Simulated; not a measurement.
# Nd2Ge6Cr2, PBE: a self-consistent calculation at fixed positions

Program: an electronic-structure code (development build), plane waves with its own PAW datasets. The cell is strained, with displaced atoms. It was generated, and needn't be a real material.

## Input

Lengths are in Å, energies in eV and positions fractional. Keys for the starting density, mixing and convergence are left out.

```yaml
crystal:
  lattice:
    - [5.963808, -0.003764, 0.017445]
    - [-2.985163, 5.11596, -0.010901]
    - [0.016207, -0.002337, 5.496119]
  atoms:
    - { symbol: Nd, position: [0.33729, 0.670296, 0.757758] }
    - { symbol: Nd, position: [0.671669, 0.339294, 0.258481] }
    - { symbol: Ge, position: [0.180241, 0.374142, 0.242112] }
    - { symbol: Ge, position: [0.809008, 0.191955, 0.745995] }
    - { symbol: Ge, position: [0.616608, 0.816988, 0.24034] }
    - { symbol: Ge, position: [0.815514, 0.625169, 0.751922] }
    - { symbol: Ge, position: [0.185643, 0.803829, 0.250469] }
    - { symbol: Ge, position: [0.381637, 0.190898, 0.74709] }
    - { symbol: Cr, position: [0.009346, 0.999282, 0.004288] }
    - { symbol: Cr, position: [0.004802, 0.002903, 0.490913] }
kpoints:
  mp_grid: { grid: [4, 4, 4], shift: [0.5, 0.0, 0.0] }
magnetization:
  spin_polarized: false
scf:
  occupations: { method: fermi_dirac, width: 0.0124 }
  lower_state_search: "off"
hamiltonian:
  pseudopotentials: { kind: paw }
  xc: pbe
basis:
  ecutwfc: 420
```

## Result

- Free energy: -47187.4550 eV per cell, -4718.7455 eV per atom (its zero depends on the PAW datasets)
- Energy extrapolated to zero smearing: -47187.4426 eV per cell
- Valence electrons: 140
- k-points at the start of the run: 32
- Spin: not polarised

Electrons near each atom are the smooth valence density's integral over a sphere (radii in Å: Nd 1.40, Ge 1.40, Cr 1.40). The spheres may overlap, only waves up to 11 Å⁻¹ are summed, and the values aren't ionic charges.

| Atom | Electrons |
|---|---|
| Nd 1 | 11.75 |
| Nd 2 | 11.75 |
| Ge 3 | 13.32 |
| Ge 4 | 13.23 |
| Ge 5 | 13.26 |
| Ge 6 | 13.27 |
| Ge 7 | 13.34 |
| Ge 8 | 13.27 |
| Cr 9 | 13.92 |
| Cr 10 | 13.88 |

Long-wave Fourier components of the smooth valence density, as its integral over the cell times exp(-iG·r), in electrons:

| h k l | d, Å | Re | Im |
|---|---|---|---|
| 0 0 1 | 5.496 | 0.90 | -1.01 |
| 1 -1 0 | 5.155 | 12.6 | -0.66 |
| 1 0 0 | 5.149 | 15.0 | -0.60 |
| 0 1 0 | 5.114 | 14.2 | 0.00 |
| 1 -1 1 | 3.770 | 12.1 | 1.09 |
| 1 0 1 | 3.766 | -10.9 | -2.96 |
| 1 -1 -1 | 3.750 | -10.9 | 1.37 |
| 1 0 -1 | 3.749 | 10.6 | 0.77 |
| 0 1 -1 | 3.745 | -10.9 | 2.46 |
| 0 1 1 | 3.742 | 10.2 | 0.98 |
| 2 -1 0 | 2.982 | 16.4 | -2.40 |
| 1 -2 0 | 2.962 | 16.0 | 0.90 |
| 1 1 0 | 2.958 | 15.1 | -1.09 |
| 0 0 2 | 2.748 | -48.7 | -0.82 |

This state isn't known to be the ground state.
